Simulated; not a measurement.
# TiO3La, r2SCAN: a self-consistent calculation at fixed positions

Program: an electronic-structure code (development build), plane waves with its own PAW datasets. The cell is a known structure type with other elements put in, at an estimated volume. It was generated, and needn't be a real material.

## Input

Lengths are in Å, energies in eV and positions fractional. Keys for the starting density, mixing and convergence are left out.

```yaml
crystal:
  lattice:
    - [4.13064509, 0.0, 0.0]
    - [0.0, 4.13064509, 0.0]
    - [0.0, 0.0, 4.13064509]
  atoms:
    - { symbol: Ti, position: [0.0, 0.0, 0.0], spin: 1.0 }
    - { symbol: O, position: [0.5, 0.0, 0.0] }
    - { symbol: O, position: [0.0, 0.5, 0.0] }
    - { symbol: O, position: [0.0, 0.0, 0.5] }
    - { symbol: La, position: [0.5, 0.5, 0.5] }
kpoints:
  mp_grid: { grid: [4, 4, 4], shift: [0.0, 0.0, 0.0] }
magnetization:
  spin_polarized: true
scf:
  occupations: { method: fermi_dirac, width: 0.0683 }
hamiltonian:
  pseudopotentials: { kind: paw }
  xc: r2scan
basis:
  ecutwfc: 500
```

## Result

- Free energy: -10483.6733 eV per cell, -2096.7347 eV per atom (its zero depends on the PAW datasets)
- Energy extrapolated to zero smearing: -10483.6477 eV per cell
- Valence electrons: 41
- k-points at the start of the run: 10
- Spin: collinear
- Total spin moment of the cell: about 0.7 μB

Electrons near each atom are the smooth valence density's integral over a sphere (radii in Å: Ti 1.40, O 0.95, La 1.40). The spheres may overlap, only waves up to 11 Å⁻¹ are summed, and the values aren't ionic charges. The spin moments are the program's own, from other spheres that don't overlap.

| Atom | Electrons | Spin moment, μB |
|---|---|---|
| Ti 1 | 11.35 | 0.39 |
| O 2 | 5.68 | -0.01 |
| O 3 | 5.68 | -0.01 |
| O 4 | 5.68 | -0.01 |
| La 5 | 7.98 | 0.08 |

Long-wave Fourier components of the smooth valence density, as its integral over the cell times exp(-iG·r), in electrons:

| h k l | d, Å | Re | Im |
|---|---|---|---|
| 0 0 1 | 4.131 | 8.08 | 0.00 |
| 0 1 0 | 4.131 | 8.08 | 0.00 |
| 1 0 0 | 4.131 | 8.08 | 0.00 |
| 0 1 1 | 2.921 | 6.38 | 0.00 |
| 0 1 -1 | 2.921 | 6.38 | 0.00 |
| 1 0 1 | 2.921 | 6.38 | 0.00 |
| 1 0 -1 | 2.921 | 6.38 | 0.00 |
| 1 1 0 | 2.921 | 6.38 | 0.00 |
| 1 -1 0 | 2.921 | 6.38 | 0.00 |
| 1 1 1 | 2.385 | -7.91 | 0.00 |
| 1 1 -1 | 2.385 | -7.91 | 0.00 |
| 1 -1 1 | 2.385 | -7.91 | 0.00 |
| 1 -1 -1 | 2.385 | -7.91 | 0.00 |
| 0 0 2 | 2.065 | 16.1 | 0.00 |

This state isn't known to be the ground state.
